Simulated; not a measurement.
# MgLiSnAg, a composed functional: a self-consistent calculation at fixed positions

Program: an electronic-structure code (development build), plane waves with its own PAW datasets. The cell is a known structure type with other elements put in, at an estimated volume, with no exact symmetry. It was generated, and needn't be a real material.

## Input

Lengths are in Å, energies in eV and positions fractional. Keys for the starting density, mixing and convergence are left out.

```yaml
crystal:
  lattice:
    - [-0.00359962, 3.32861221, 3.14822036]
    - [3.14603413, 0.09133927, 3.05328247]
    - [3.23860079, 3.32623998, -0.0012264]
  atoms:
    - { symbol: Mg, position: [0.475856, 0.455064, 0.536729] }
    - { symbol: Li, position: [0.697044, 0.766385, 0.775025] }
    - { symbol: Sn, position: [0.9588, 0.062496, 0.959466] }
    - { symbol: Ag, position: [0.195125, 0.251561, 0.278052] }
kpoints:
  mp_grid: { grid: [5, 5, 5], shift: [0.5, 0.5, 0.5] }
magnetization:
  spin_polarized: false
scf:
  occupations: { method: fermi_dirac }
  lower_state_search: "off"
hamiltonian:
  pseudopotentials: { kind: paw }
  xc: { exchange: { rpw86: 0.89, pbe: 0.11 }, correlation: lyp }
basis:
  ecutwfc: 420
```

## Result

- Free energy: -15831.5829 eV per cell, -3957.8957 eV per atom (its zero depends on the PAW datasets)
- Energy extrapolated to zero smearing: -15831.5716 eV per cell
- Valence electrons: 46
- k-points at the start of the run: 63
- Spin: not polarised

Electrons near each atom are the smooth valence density's integral over a sphere (radii in Å: Mg 1.40, Li 1.40, Sn 1.40, Ag 1.40). The spheres may overlap, only waves up to 11 Å⁻¹ are summed, and the values aren't ionic charges.

| Atom | Electrons |
|---|---|
| Mg 1 | 9.13 |
| Li 2 | 2.99 |
| Sn 3 | 12.58 |
| Ag 4 | 18.36 |

Long-wave Fourier components of the smooth valence density, as its integral over the cell times exp(-iG·r), in electrons:

| h k l | d, Å | Re | Im |
|---|---|---|---|
| 1 0 0 | 3.724 | 5.88 | -10.3 |
| 0 0 1 | 3.717 | -0.38 | -7.91 |
| 1 1 1 | 3.712 | -0.15 | 11.7 |
| 0 1 0 | 3.576 | 1.42 | -17.8 |
| 1 0 1 | 3.280 | -0.11 | 1.17 |
| 0 1 1 | 3.192 | 1.03 | 2.14 |
| 1 1 0 | 3.099 | 0.83 | -2.78 |
| 1 1 2 | 2.320 | 23.7 | 1.78 |
| 2 1 1 | 2.287 | 21.6 | 9.79 |
| 1 0 -1 | 2.259 | 21.5 | 7.91 |
| 1 -1 0 | 2.256 | 21.4 | 6.85 |
| 0 1 -1 | 2.220 | 20.9 | 1.12 |
| 1 2 1 | 2.190 | 21.7 | 2.62 |
| 2 1 2 | 1.989 | 0.73 | -4.02 |

This state isn't known to be the ground state.
